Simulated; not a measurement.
# Fe, PBE: a self-consistent calculation at fixed positions

Program: an electronic-structure code (development build), plane waves with its own PAW datasets. The system is an isolated atom, molecule or cluster in a periodic box.

## Input

Lengths are in Å, energies in eV and positions fractional. Keys for the starting density, mixing and convergence are left out.

```yaml
crystal:
  lattice:
    - [10.35451, 0.0, 0.0]
    - [0.0, 10.35451, 0.0]
    - [0.0, 0.0, 10.35451]
  atoms:
    - { symbol: Fe, position: [0.5, 0.5, 0.5], spin: 4.0 }
kpoints:
  mp_grid: { grid: [1, 1, 1], shift: [0.0, 0.0, 0.0] }
magnetization:
  spin_polarized: true
scf:
  occupations: { method: fermi_dirac }
hamiltonian:
  pseudopotentials: { kind: paw }
  xc: pbe
basis:
  ecutwfc: 420
```

## Result

- Free energy: -4475.6642 eV per cell, -4475.6642 eV per atom (its zero depends on the PAW datasets)
- Energy extrapolated to zero smearing: -4475.5699 eV per cell
- Valence electrons: 16
- k-points at the start of the run: 1
- Spin: collinear
- Total spin moment of the cell: about 4.0 μB

Electrons near each atom are the smooth valence density's integral over a sphere (radii in Å: Fe 1.40). The spheres may overlap, only waves up to 11 Å⁻¹ are summed, and the values aren't ionic charges. The spin moments are the program's own, from other spheres that don't overlap.

| Atom | Electrons | Spin moment, μB |
|---|---|---|
| Fe 1 | 14.71 | 4.00 |

Long-wave Fourier components of the smooth valence density, as its integral over the cell times exp(-iG·r), in electrons:

| h k l | d, Å | Re | Im |
|---|---|---|---|
| 0 0 1 | 10.354 | -15.4 | 0.00 |
| 0 1 0 | 10.354 | -15.4 | 0.00 |
| 1 0 0 | 10.354 | -15.4 | 0.00 |
| 0 1 1 | 7.322 | 14.9 | 0.00 |
| 0 1 -1 | 7.322 | 14.9 | 0.00 |
| 1 0 1 | 7.322 | 14.9 | 0.00 |
| 1 0 -1 | 7.322 | 14.9 | 0.00 |
| 1 1 0 | 7.322 | 14.9 | 0.00 |
| 1 -1 0 | 7.322 | 14.9 | 0.00 |
| 1 1 1 | 5.978 | -14.4 | 0.00 |
| 1 1 -1 | 5.978 | -14.4 | 0.00 |
| 1 -1 1 | 5.978 | -14.4 | 0.00 |
| 1 -1 -1 | 5.978 | -14.4 | 0.00 |
| 0 0 2 | 5.177 | 13.9 | 0.00 |

This state isn't known to be the ground state.
